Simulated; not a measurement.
# Al2Ag2Te4, PBE: a self-consistent calculation at fixed positions

Program: an electronic-structure code (development build), plane waves with its own PAW datasets. The cell is strained, with displaced atoms. It was generated, and needn't be a real material.

## Input

Lengths are in Å, energies in eV and positions fractional. Keys for the starting density, mixing and convergence are left out.

```yaml
crystal:
  lattice:
    - [-0.0557, 6.118934, -0.021224]
    - [6.288832, -0.0557, 0.043829]
    - [3.07539, 3.051557, -5.83681]
  atoms:
    - { symbol: Al, position: [0.469349, 0.477699, 0.0074] }
    - { symbol: Al, position: [0.24552, 0.714448, 0.482686] }
    - { symbol: Ag, position: [0.017104, 0.015116, 0.006704] }
    - { symbol: Ag, position: [0.731283, 0.229469, 0.513216] }
    - { symbol: Te, position: [0.349835, 0.389313, 0.752687] }
    - { symbol: Te, position: [0.626983, 0.144091, 0.301637] }
    - { symbol: Te, position: [0.933033, 0.873284, 0.720793] }
    - { symbol: Te, position: [0.118385, 0.63555, 0.2351] }
kpoints:
  mp_grid: { grid: [4, 3, 3], shift: [0.0, 0.5, 0.5] }
magnetization:
  spin_polarized: false
scf:
  occupations: { method: fermi_dirac }
  lower_state_search: "off"
hamiltonian:
  pseudopotentials: { kind: paw }
  xc: pbe
basis:
  ecutwfc: 420
```

## Result

- Free energy: -44174.7766 eV per cell, -5521.8471 eV per atom (its zero depends on the PAW datasets)
- Energy extrapolated to zero smearing: -44174.7761 eV per cell
- Valence electrons: 108
- k-points at the start of the run: 19
- Spin: not polarised

Electrons near each atom are the smooth valence density's integral over a sphere (radii in Å: Al 1.40, Ag 1.40, Te 1.40). The spheres may overlap, only waves up to 11 Å⁻¹ are summed, and the values aren't ionic charges.

| Atom | Electrons |
|---|---|
| Al 1 | 1.98 |
| Al 2 | 2.24 |
| Ag 3 | 18.27 |
| Ag 4 | 18.55 |
| Te 5 | 14.40 |
| Te 6 | 14.53 |
| Te 7 | 14.21 |
| Te 8 | 14.35 |

Long-wave Fourier components of the smooth valence density, as the integral over the cell of the density times exp(-iG·r), in electrons:

| h k l | d, Å | Re | Im |
|---|---|---|---|
| 0 0 1 | 5.848 | -5.26 | 0.95 |
| 0 1 0 | 5.570 | 15.2 | -16.0 |
| 0 1 1 | 5.506 | 8.32 | 14.7 |
| 1 0 1 | 5.436 | 22.0 | -19.3 |
| 1 0 0 | 5.406 | 17.7 | 7.81 |
| 1 -1 0 | 4.425 | -1.06 | -3.83 |
| 1 1 1 | 4.346 | -1.28 | -9.47 |
| 1 -1 1 | 3.554 | 29.4 | 39.9 |
| 1 -1 -1 | 3.504 | 31.1 | -38.3 |
| 1 1 0 | 3.496 | 33.3 | 42.7 |
| 1 1 2 | 3.480 | 23.4 | -41.5 |
| 0 1 -1 | 3.334 | 6.68 | 13.7 |
| 1 0 2 | 3.298 | 5.13 | 6.35 |
| 0 1 2 | 3.293 | 23.7 | -14.5 |

This state isn't known to be the ground state.
